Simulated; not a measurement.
# Ge2Ag2Ba, a composed functional: a self-consistent calculation at fixed positions

Program: an electronic-structure code (development build), plane waves with its own PAW datasets. The cell is strained, with displaced atoms. It was generated, and needn't be a real material.

## Input

Lengths are in Å, energies in eV and positions fractional. Keys for the starting density, mixing and convergence are left out.

```yaml
crystal:
  lattice:
    - [-0.027748, 4.613366, 0.005719]
    - [4.642091, -0.027748, 0.027832]
    - [2.27469, 2.286135, -5.351416]
  atoms:
    - { symbol: Ge, position: [0.354676, 0.379835, 0.240192] }
    - { symbol: Ge, position: [0.650827, 0.616445, 0.757662] }
    - { symbol: Ag, position: [0.691011, 0.203437, 0.464917] }
    - { symbol: Ag, position: [0.257923, 0.771816, 0.49362] }
    - { symbol: Ba, position: [0.973904, 0.906268, 0.005811] }
kpoints:
  mp_grid: { grid: [3, 3, 2], shift: [0, 0, 0] }
magnetization:
  spin_polarized: false
scf:
  occupations: { method: fermi_dirac }
hamiltonian:
  pseudopotentials: { kind: paw }
  xc: { exchange: pbe, correlation: pbe, exx: { coeff: 0.345 } }
basis:
  ecutwfc: 420
```

## Result

The hybrid ran on the mesh above. Its free energy and density were then corrected to a 4×4×4 mesh, by adding the change that a PBE run showed between the two meshes.

- Free energy: -29736.4747 eV per cell, -5947.2949 eV per atom (its zero depends on the PAW datasets)
- Valence electrons: 76
- k-points at the start of the run: 10
- Spin: not polarised

Electrons near each atom are the smooth valence density's integral over a sphere (radii in Å: Ge 1.40, Ag 1.40, Ba 1.40). The spheres may overlap, only waves up to 11 Å⁻¹ are summed, and the values aren't ionic charges.

| Atom | Electrons |
|---|---|
| Ge 1 | 12.98 |
| Ge 2 | 12.85 |
| Ag 3 | 18.22 |
| Ag 4 | 18.20 |
| Ba 5 | 7.41 |

Long-wave Fourier components of the smooth valence density, as its integral over the cell times exp(-iG·r), in electrons:

| h k l | d, Å | Re | Im |
|---|---|---|---|
| 0 0 1 | 5.368 | -24.5 | -4.53 |
| 0 1 0 | 4.279 | -5.65 | 3.43 |
| 1 0 0 | 4.242 | -14.5 | 0.11 |
| 0 1 1 | 4.242 | -20.6 | 0.72 |
| 1 0 1 | 4.234 | -4.81 | 3.52 |
| 1 -1 0 | 3.292 | -3.36 | -4.43 |
| 1 1 1 | 3.252 | 1.18 | -5.85 |
| 0 1 -1 | 2.851 | 11.4 | 1.98 |
| 1 0 -1 | 2.831 | 20.2 | 0.33 |
| 1 0 2 | 2.824 | 3.97 | -3.55 |
| 0 1 2 | 2.818 | 23.6 | 4.88 |
| 1 -1 1 | 2.815 | 30.6 | 3.65 |
| 1 -1 -1 | 2.798 | 24.1 | -2.11 |
| 1 1 0 | 2.795 | 21.4 | 7.16 |

This state isn't known to be the ground state.
